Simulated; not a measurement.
# Ag4As3K, r2SCAN: a self-consistent calculation at fixed positions

Program: an electronic-structure code (development build), plane waves with its own PAW datasets. The cell is a known structure type with other elements put in, at an estimated volume. It was generated, and needn't be a real material.

## Input

Lengths are in Å, energies in eV and positions fractional. Keys for the starting density, mixing and convergence are left out.

```yaml
crystal:
  lattice:
    - [2.150008, 3.723917, 0.0]
    - [-2.150008, 3.723917, 0.0]
    - [0.0, -2.482612, 11.511203]
  atoms:
    - { symbol: Ag, position: [0.08918, 0.08918, 0.26754] }
    - { symbol: Ag, position: [0.91082, 0.91082, 0.73246] }
    - { symbol: Ag, position: [0.30141, 0.30141, 0.90423] }
    - { symbol: Ag, position: [0.69859, 0.69859, 0.09577] }
    - { symbol: As, position: [0.22775, 0.22775, 0.68325] }
    - { symbol: As, position: [0.77225, 0.77225, 0.31675] }
    - { symbol: As, position: [0.0, 0.0, 0.0] }
    - { symbol: K, position: [0.5, 0.5, 0.5] }
kpoints:
  mp_grid: { grid: [5, 5, 2], shift: [0.5, 0.5, 0.5] }
magnetization:
  spin_polarized: false
scf:
  occupations: { method: fermi_dirac, width: 0.0663 }
  lower_state_search: "off"
hamiltonian:
  pseudopotentials: { kind: paw }
  xc: r2scan
basis:
  ecutwfc: 500
```

## Result

- Free energy: -46551.5468 eV per cell, -5818.9433 eV per atom (its zero depends on the PAW datasets)
- Energy extrapolated to zero smearing: -46551.5013 eV per cell
- Valence electrons: 130
- k-points at the start of the run: 15
- Spin: not polarised

Electrons near each atom are the smooth valence density's integral over a sphere (radii in Å: Ag 1.40, As 1.40, K 1.40). The spheres may overlap, only waves up to 11 Å⁻¹ are summed, and the values aren't ionic charges.

| Atom | Electrons |
|---|---|
| Ag 1 | 18.13 |
| Ag 2 | 18.13 |
| Ag 3 | 18.07 |
| Ag 4 | 18.07 |
| As 5 | 14.14 |
| As 6 | 14.14 |
| As 7 | 13.96 |
| K 8 | 7.87 |

Long-wave Fourier components of the smooth valence density, as its integral over the cell times exp(-iG·r), in electrons:

| h k l | d, Å | Re | Im |
|---|---|---|---|
| 0 0 1 | 11.511 | 20.4 | 0.00 |
| 0 0 2 | 5.756 | -17.9 | 0.00 |
| 0 0 3 | 3.837 | 30.2 | 0.00 |
| 1 1 -1 | 3.703 | 23.7 | 0.00 |
| 0 1 0 | 3.703 | 23.7 | 0.00 |
| 1 0 0 | 3.703 | 23.7 | 0.00 |
| 0 1 -1 | 3.640 | -14.9 | 0.00 |
| 1 1 0 | 3.640 | -14.9 | 0.00 |
| 1 0 -1 | 3.640 | -14.9 | 0.00 |
| 0 1 1 | 3.419 | 25.3 | 0.00 |
| 1 1 -2 | 3.419 | 25.3 | 0.00 |
| 1 0 1 | 3.419 | 25.3 | 0.00 |
| 1 1 1 | 3.278 | -33.1 | 0.00 |
| 0 1 -2 | 3.278 | -33.1 | 0.00 |

This state isn't known to be the ground state.
